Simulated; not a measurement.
# NH, PBE: a self-consistent calculation at fixed positions

Program: an electronic-structure code (development build), plane waves with its own PAW datasets. The system is an isolated atom, molecule or cluster in a periodic box.

## Input

Lengths are in Å, energies in eV and positions fractional. Keys for the starting density, mixing and convergence are left out.

```yaml
crystal:
  lattice:
    - [9.844874, 0.0, 0.0]
    - [0.0, 9.254363, 0.0]
    - [0.0, 0.0, 8.910557]
  atoms:
    - { symbol: "N", position: [0.455963003, 0.487381842, 0.500868944], spin: 2.0 }
    - { symbol: H, position: [0.544036997, 0.512618158, 0.499131056] }
kpoints:
  mp_grid: { grid: [1, 1, 1], shift: [0.0, 0.0, 0.0] }
magnetization:
  spin_polarized: true
scf:
  occupations: { method: fermi_dirac }
hamiltonian:
  pseudopotentials: { kind: paw }
  xc: pbe
basis:
  ecutwfc: 420
```

## Result

- Free energy: -395.6044 eV per cell, -197.8022 eV per atom (its zero depends on the PAW datasets)
- Energy extrapolated to zero smearing: -395.6044 eV per cell
- Valence electrons: 6
- k-points at the start of the run: 1
- Spin: collinear
- Total spin moment of the cell: about 2.0 μB

Electrons near each atom are the smooth valence density's integral over a sphere (radii in Å: N 1.02, H 0.66). The spheres may overlap, only waves up to 11 Å⁻¹ are summed, and the values aren't ionic charges. The spin moments are the program's own, from other spheres that don't overlap.

| Atom | Electrons | Spin moment, μB |
|---|---|---|
| N 1 | 4.63 | 0.35 |
| H 2 | 1.23 | 0.00 |

Long-wave Fourier components of the smooth valence density, as its integral over the cell times exp(-iG·r), in electrons:

| h k l | d, Å | Re | Im |
|---|---|---|---|
| 1 0 0 | 9.845 | -5.50 | -1.22 |
| 0 1 0 | 9.254 | -5.69 | -0.35 |
| 0 0 1 | 8.911 | -5.69 | 0.02 |
| 1 1 0 | 6.743 | 5.08 | 1.47 |
| 1 -1 0 | 6.743 | 5.35 | 0.83 |
| 1 0 1 | 6.606 | 5.22 | 1.13 |
| 1 0 -1 | 6.606 | 5.20 | 1.17 |
| 0 1 1 | 6.419 | 5.40 | 0.31 |
| 0 1 -1 | 6.419 | 5.40 | 0.36 |
| 1 1 1 | 5.377 | -4.84 | -1.37 |
| 1 1 -1 | 5.377 | -4.82 | -1.41 |
| 1 -1 1 | 5.377 | -5.09 | -0.76 |
| 1 -1 -1 | 5.377 | -5.08 | -0.81 |
| 2 0 0 | 4.922 | 4.21 | 2.01 |

This state isn't known to be the ground state.
